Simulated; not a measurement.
# P10Ce2, a composed functional: a self-consistent calculation at fixed positions

Program: an electronic-structure code (development build), plane waves with its own PAW datasets. The cell is disordered. It was generated, and needn't be a real material.

## Input

Lengths are in Å, energies in eV and positions fractional. Keys for the starting density, mixing and convergence are left out.

```yaml
crystal:
  lattice:
    - [5.87657, -1.39561, -0.247762]
    - [1.582549, 7.797612, 0.890539]
    - [-0.019096, 0.281027, 5.789713]
  atoms:
    - { symbol: P, position: [0.172525, 0.96913, 0.946302] }
    - { symbol: P, position: [0.967033, 0.373869, 0.344076] }
    - { symbol: P, position: [0.465071, 0.21292, 0.529384] }
    - { symbol: P, position: [0.211448, 0.27015, 0.048382] }
    - { symbol: Ce, position: [0.698465, 0.116743, 0.047305] }
    - { symbol: Ce, position: [0.515769, 0.611392, 0.939642] }
    - { symbol: P, position: [0.765299, 0.663708, 0.431843] }
    - { symbol: P, position: [0.02502, 0.668668, 0.093035] }
    - { symbol: P, position: [0.077735, 0.067784, 0.508157] }
    - { symbol: P, position: [0.686427, 0.938338, 0.585986] }
    - { symbol: P, position: [0.294367, 0.569175, 0.438418] }
    - { symbol: P, position: [0.940637, 0.445977, 0.758486] }
kpoints:
  mp_grid: { grid: [3, 3, 3], shift: [0.5, 0.5, 0.0] }
magnetization:
  spin_polarized: false
scf:
  occupations: { method: gaussian, width: 0.0639 }
  lower_state_search: "off"
hamiltonian:
  pseudopotentials: { kind: paw }
  xc: { exchange: { rpbe: 0.44, rpw86: 0.56 }, correlation: pbe }
basis:
  ecutwfc: 420
```

## Result

- Free energy: -20867.5330 eV per cell, -1738.9611 eV per atom (its zero depends on the PAW datasets)
- Energy extrapolated to zero smearing: -20867.5179 eV per cell
- Valence electrons: 74
- k-points at the start of the run: 14
- Spin: not polarised

Electrons near each atom are the smooth valence density's integral over a sphere (radii in Å: P 1.39, Ce 1.40). The spheres may overlap, only waves up to 11 Å⁻¹ are summed, and the values aren't ionic charges.

| Atom | Electrons |
|---|---|
| P 1 | 4.21 |
| P 2 | 4.35 |
| P 3 | 4.13 |
| P 4 | 4.29 |
| Ce 5 | 9.19 |
| Ce 6 | 9.20 |
| P 7 | 4.25 |
| P 8 | 4.31 |
| P 9 | 4.20 |
| P 10 | 4.29 |
| P 11 | 4.17 |
| P 12 | 4.27 |

Long-wave Fourier components of the smooth valence density, as its integral over the cell times exp(-iG·r), in electrons:

| h k l | d, Å | Re | Im |
|---|---|---|---|
| 0 1 0 | 7.903 | -2.93 | -3.29 |
| 1 0 0 | 6.033 | -0.61 | 4.95 |
| 0 0 1 | 5.717 | 7.37 | -0.73 |
| 0 1 1 | 5.019 | -1.84 | 1.12 |
| 1 -1 0 | 4.864 | 0.95 | 6.50 |
| 1 1 0 | 4.730 | -0.65 | 0.56 |
| 0 1 -1 | 4.323 | 2.22 | -0.36 |
| 1 0 -1 | 4.258 | -3.57 | 4.46 |
| 1 0 1 | 4.050 | -3.95 | -2.78 |
| 1 -1 -1 | 3.982 | -2.13 | -0.70 |
| 0 2 0 | 3.951 | 4.14 | -15.0 |
| 1 1 1 | 3.745 | 11.0 | 0.64 |
| 1 1 -1 | 3.551 | 2.75 | -1.24 |
| 0 2 1 | 3.517 | -3.26 | -2.83 |

This state isn't known to be the ground state.
